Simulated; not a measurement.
# Mn2Fe4Si2Ce3Hg3, PBE +U: a self-consistent calculation at fixed positions

Program: an electronic-structure code (development build), plane waves with its own PAW datasets. The cell is a stack of two films. It was generated, and needn't be a real material.

## Input

Lengths are in Å, energies in eV and positions fractional. Keys for the starting density, mixing and convergence are left out.

```yaml
crystal:
  lattice:
    - [5.618984, 0.041887, 0.006]
    - [-0.029619, -3.888845, 0.019435]
    - [0.014069, -0.064455, 12.768222]
  atoms:
    - { symbol: Mn, position: [0.605773, 0.060994, 0.07812] }
    - { symbol: Mn, position: [0.095353, 0.555893, 0.243639] }
    - { symbol: Fe, position: [0.845117, 0.564793, 0.082673] }
    - { symbol: Fe, position: [0.344551, 0.049742, 0.240955] }
    - { symbol: Fe, position: [0.35026, 0.538168, 0.079639] }
    - { symbol: Fe, position: [0.858132, 0.062669, 0.232988] }
    - { symbol: Si, position: [0.094704, 0.04855, 0.085114] }
    - { symbol: Si, position: [0.604673, 0.546538, 0.245599] }
    - { symbol: Ce, position: [0.601168, 0.97438, 0.459321] }
    - { symbol: Ce, position: [0.096148, 0.964704, 0.653666] }
    - { symbol: Ce, position: [0.591209, 0.961841, 0.856454] }
    - { symbol: Hg, position: [0.101003, 0.477799, 0.460528] }
    - { symbol: Hg, position: [0.60707, 0.488356, 0.654904] }
    - { symbol: Hg, position: [0.092443, 0.481882, 0.854795] }
kpoints:
  mp_grid: { grid: [3, 5, 2], shift: [0.5, 0.5, 0.0] }
magnetization:
  spin_polarized: false
scf:
  occupations: { method: cold, width: 0.0392 }
hamiltonian:
  pseudopotentials: { kind: paw }
  xc: pbe
  hubbard:
    projectors: all-electron-ortho-atomic
    sites:
      - { species: Ce, l: f, u: 6.03, j: 0.41 }
      - { species: Fe, l: d, u: 6.88, j: 0.68 }
      - { species: Mn, l: d, u: 6.25, j: 0.69 }
basis:
  ecutwfc: 420
```

## Result

- Free energy: -88118.5021 eV per cell, -6294.1787 eV per atom (its zero depends on the PAW datasets)
- Energy extrapolated to zero smearing: -88118.5006 eV per cell
- Valence electrons: 198
- k-points at the start of the run: 16
- Spin: not polarised

Electrons near each atom are the smooth valence density's integral over a sphere (radii in Å: Mn 1.40, Fe 1.40, Si 1.40, Ce 1.40, Hg 1.40). The spheres may overlap, only waves up to 11 Å⁻¹ are summed, and the values aren't ionic charges.

| Atom | Electrons |
|---|---|
| Mn 1 | 14.82 |
| Mn 2 | 14.77 |
| Fe 3 | 16.04 |
| Fe 4 | 15.97 |
| Fe 5 | 15.89 |
| Fe 6 | 16.17 |
| Si 7 | 3.74 |
| Si 8 | 3.64 |
| Ce 9 | 9.26 |
| Ce 10 | 9.29 |
| Ce 11 | 9.24 |
| Hg 12 | 18.64 |
| Hg 13 | 18.70 |
| Hg 14 | 18.60 |

Eigenvalues of the Hubbard occupation matrices (for one spin):

- Mn 1 3d: 0.13 0.14 0.87 0.88 0.92
- Mn 2 3d: 0.10 0.14 0.86 0.91 0.92
- Fe 3 3d: 0.25 0.48 0.88 0.94 0.94
- Fe 4 3d: 0.22 0.51 0.87 0.94 0.94
- Fe 5 3d: 0.23 0.47 0.88 0.94 0.95
- Fe 6 3d: 0.27 0.51 0.87 0.93 0.93
- Ce 9 4f: 0.00 0.00 0.00 0.00 0.01 0.01 0.47
- Ce 10 4f: 0.00 0.00 0.00 0.01 0.01 0.01 0.48
- Ce 11 4f: 0.00 0.00 0.00 0.00 0.01 0.01 0.47

Long-wave Fourier components of the smooth valence density, as its integral over the cell times exp(-iG·r), in electrons:

| h k l | d, Å | Re | Im |
|---|---|---|---|
| 0 0 1 | 12.768 | 18.5 | -31.8 |
| 0 0 2 | 6.384 | -13.9 | -31.1 |
| 1 0 0 | 5.619 | 8.83 | -3.54 |
| 1 0 1 | 5.147 | -10.9 | -2.07 |
| 1 0 -1 | 5.138 | -0.20 | 12.1 |
| 0 0 3 | 4.256 | -21.1 | -2.05 |
| 1 0 2 | 4.222 | 10.8 | 25.4 |
| 1 0 -2 | 4.213 | -25.9 | -16.4 |
| 0 1 0 | 3.888 | -26.0 | -1.95 |
| 0 1 1 | 3.730 | -3.81 | -14.4 |
| 0 1 -1 | 3.709 | 2.07 | 20.2 |
| 1 0 3 | 3.396 | -11.4 | 26.1 |
| 1 0 -3 | 3.389 | -31.1 | -0.29 |
| 0 1 2 | 3.336 | -15.8 | 7.59 |

This state isn't known to be the ground state.
